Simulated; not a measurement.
# Cl8Ba4, a composed functional: a self-consistent calculation at fixed positions

Program: an electronic-structure code (development build), plane waves with its own PAW datasets. The cell is a known structure type with other elements put in, at an estimated volume. It was generated, and needn't be a real material.

## Input

Lengths are in Å, energies in eV and positions fractional. Keys for the starting density, mixing and convergence are left out.

```yaml
crystal:
  lattice:
    - [8.118803, 0.0, 0.0]
    - [0.0, 4.826511, 0.0]
    - [0.0, 0.0, 9.73219]
  atoms:
    - { symbol: Cl, position: [0.1393, 0.25, 0.4265] }
    - { symbol: Cl, position: [0.3607, 0.75, 0.9265] }
    - { symbol: Cl, position: [0.6393, 0.25, 0.0735] }
    - { symbol: Cl, position: [0.8607, 0.75, 0.5735] }
    - { symbol: Ba, position: [0.2366, 0.25, 0.1215] }
    - { symbol: Ba, position: [0.2634, 0.75, 0.6215] }
    - { symbol: Ba, position: [0.7366, 0.25, 0.3785] }
    - { symbol: Ba, position: [0.7634, 0.75, 0.8785] }
    - { symbol: Cl, position: [0.029, 0.25, 0.8387] }
    - { symbol: Cl, position: [0.471, 0.75, 0.3387] }
    - { symbol: Cl, position: [0.529, 0.25, 0.6613] }
    - { symbol: Cl, position: [0.971, 0.75, 0.1613] }
kpoints:
  mp_grid: { grid: [3, 4, 2], shift: [0.0, 0.5, 0.0] }
magnetization:
  spin_polarized: false
scf:
  occupations: { method: gaussian, width: 0.172 }
  lower_state_search: "off"
hamiltonian:
  pseudopotentials: { kind: paw }
  xc: { exchange: r2scan, correlation: pbe }
basis:
  ecutwfc: 500
```

## Result

- Free energy: -32560.0481 eV per cell, -2713.3373 eV per atom (its zero depends on the PAW datasets)
- Energy extrapolated to zero smearing: -32560.0481 eV per cell
- Valence electrons: 96
- k-points at the start of the run: 8
- Spin: not polarised

Electrons near each atom are the smooth valence density's integral over a sphere (radii in Å: Cl 1.28, Ba 1.40). The spheres may overlap, only waves up to 11 Å⁻¹ are summed, and the values aren't ionic charges.

| Atom | Electrons |
|---|---|
| Cl 1 | 6.27 |
| Cl 2 | 6.27 |
| Cl 3 | 6.27 |
| Cl 4 | 6.27 |
| Ba 5 | 7.28 |
| Ba 6 | 7.28 |
| Ba 7 | 7.28 |
| Ba 8 | 7.28 |
| Cl 9 | 6.25 |
| Cl 10 | 6.25 |
| Cl 11 | 6.25 |
| Cl 12 | 6.25 |

Long-wave Fourier components of the smooth valence density, as its integral over the cell times exp(-iG·r), in electrons:

| h k l | d, Å | Re | Im |
|---|---|---|---|
| 1 0 1 | 6.234 | 0.44 | 0.00 |
| 1 0 -1 | 6.234 | 0.44 | 0.00 |
| 0 0 2 | 4.866 | 4.83 | 0.00 |
| 0 1 1 | 4.324 | -6.98 | 0.00 |
| 0 1 -1 | 4.324 | 6.98 | 0.00 |
| 1 0 2 | 4.174 | -5.57 | 0.00 |
| 1 0 -2 | 4.174 | 5.57 | 0.00 |
| 2 0 0 | 4.059 | -5.57 | 0.00 |
| 1 1 1 | 3.817 | -2.87 | 0.00 |
| 1 1 -1 | 3.817 | -2.87 | 0.00 |
| 1 -1 1 | 3.817 | 2.87 | 0.00 |
| 1 -1 -1 | 3.817 | 2.87 | 0.00 |
| 2 0 1 | 3.747 | -4.88 | 0.00 |
| 2 0 -1 | 3.747 | 4.88 | 0.00 |

This state isn't known to be the ground state.
